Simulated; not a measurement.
# O6B2Sr2Na4, r2SCAN: a self-consistent calculation at fixed positions

Program: an electronic-structure code (development build), plane waves with its own PAW datasets. The cell is a known structure type with other elements put in, then strained and with its atoms displaced. It was generated, and needn't be a real material.

## Input

Lengths are in Å, energies in eV and positions fractional. Keys for the starting density, mixing and convergence are left out.

```yaml
crystal:
  lattice:
    - [5.82656, 0.013674, 0.019768]
    - [0.012655, 5.367204, -0.050681]
    - [0.017677, -0.048969, 5.292851]
  atoms:
    - { symbol: O, position: [0.249587, 0.964958, 0.659985] }
    - { symbol: O, position: [0.249425, 0.544589, 0.649104] }
    - { symbol: O, position: [0.752205, 0.048345, 0.353223] }
    - { symbol: O, position: [0.748699, 0.460788, 0.352574] }
    - { symbol: B, position: [0.253332, 0.746455, 0.788865] }
    - { symbol: B, position: [0.745672, 0.253179, 0.215727] }
    - { symbol: O, position: [0.25554, 0.746474, 0.034818] }
    - { symbol: O, position: [0.751638, 0.247195, 0.974361] }
    - { symbol: Sr, position: [0.748933, 0.744697, 0.868644] }
    - { symbol: Sr, position: [0.243347, 0.249487, 0.131387] }
    - { symbol: Na, position: [0.48215, 0.753116, 0.356411] }
    - { symbol: Na, position: [0.014363, 0.752164, 0.361263] }
    - { symbol: Na, position: [0.975697, 0.249613, 0.638981] }
    - { symbol: Na, position: [0.517729, 0.24882, 0.644562] }
kpoints:
  mp_grid: { grid: [3, 4, 4], shift: [0.5, 0.5, 0.5] }
magnetization:
  spin_polarized: false
scf:
  occupations: { method: methfessel_paxton, width: 0.0105 }
  lower_state_search: "off"
hamiltonian:
  pseudopotentials: { kind: paw }
  xc: r2scan
basis:
  ecutwfc: 500
```

## Result

- Free energy: -16798.4072 eV per cell, -1199.8862 eV per atom (its zero depends on the PAW datasets)
- Energy extrapolated to zero smearing: -16798.4072 eV per cell
- Valence electrons: 98
- k-points at the start of the run: 24
- Spin: not polarised

Electrons near each atom are the smooth valence density's integral over a sphere (radii in Å: O 0.95, B 1.15, Sr 1.40, Na 1.40). The spheres may overlap, only waves up to 11 Å⁻¹ are summed, and the values aren't ionic charges.

| Atom | Electrons |
|---|---|
| O 1 | 5.92 |
| O 2 | 5.98 |
| O 3 | 5.97 |
| O 4 | 5.98 |
| B 5 | 6.19 |
| B 6 | 6.41 |
| O 7 | 5.97 |
| O 8 | 5.99 |
| Sr 9 | 8.11 |
| Sr 10 | 8.10 |
| Na 11 | 8.73 |
| Na 12 | 8.72 |
| Na 13 | 8.74 |
| Na 14 | 8.73 |

Long-wave Fourier components of the smooth valence density, as its integral over the cell times exp(-iG·r), in electrons:

| h k l | d, Å | Re | Im |
|---|---|---|---|
| 1 0 0 | 5.826 | 0.06 | 0.50 |
| 0 1 0 | 5.367 | 0.01 | -0.28 |
| 0 0 1 | 5.292 | -11.0 | 0.00 |
| 1 1 0 | 3.957 | 10.6 | -0.65 |
| 1 -1 0 | 3.938 | -10.6 | 0.27 |
| 1 0 1 | 3.931 | 6.42 | -0.88 |
| 1 0 -1 | 3.904 | -7.16 | -0.47 |
| 0 1 -1 | 3.804 | -8.58 | 0.10 |
| 0 1 1 | 3.733 | 8.46 | 0.26 |
| 1 -1 1 | 3.187 | 2.33 | 0.27 |
| 1 1 -1 | 3.183 | -1.58 | -0.33 |
| 1 1 1 | 3.155 | -1.91 | -0.65 |
| 1 -1 -1 | 3.132 | 1.09 | 0.25 |
| 2 0 0 | 2.913 | -12.3 | 0.78 |

This state isn't known to be the ground state.
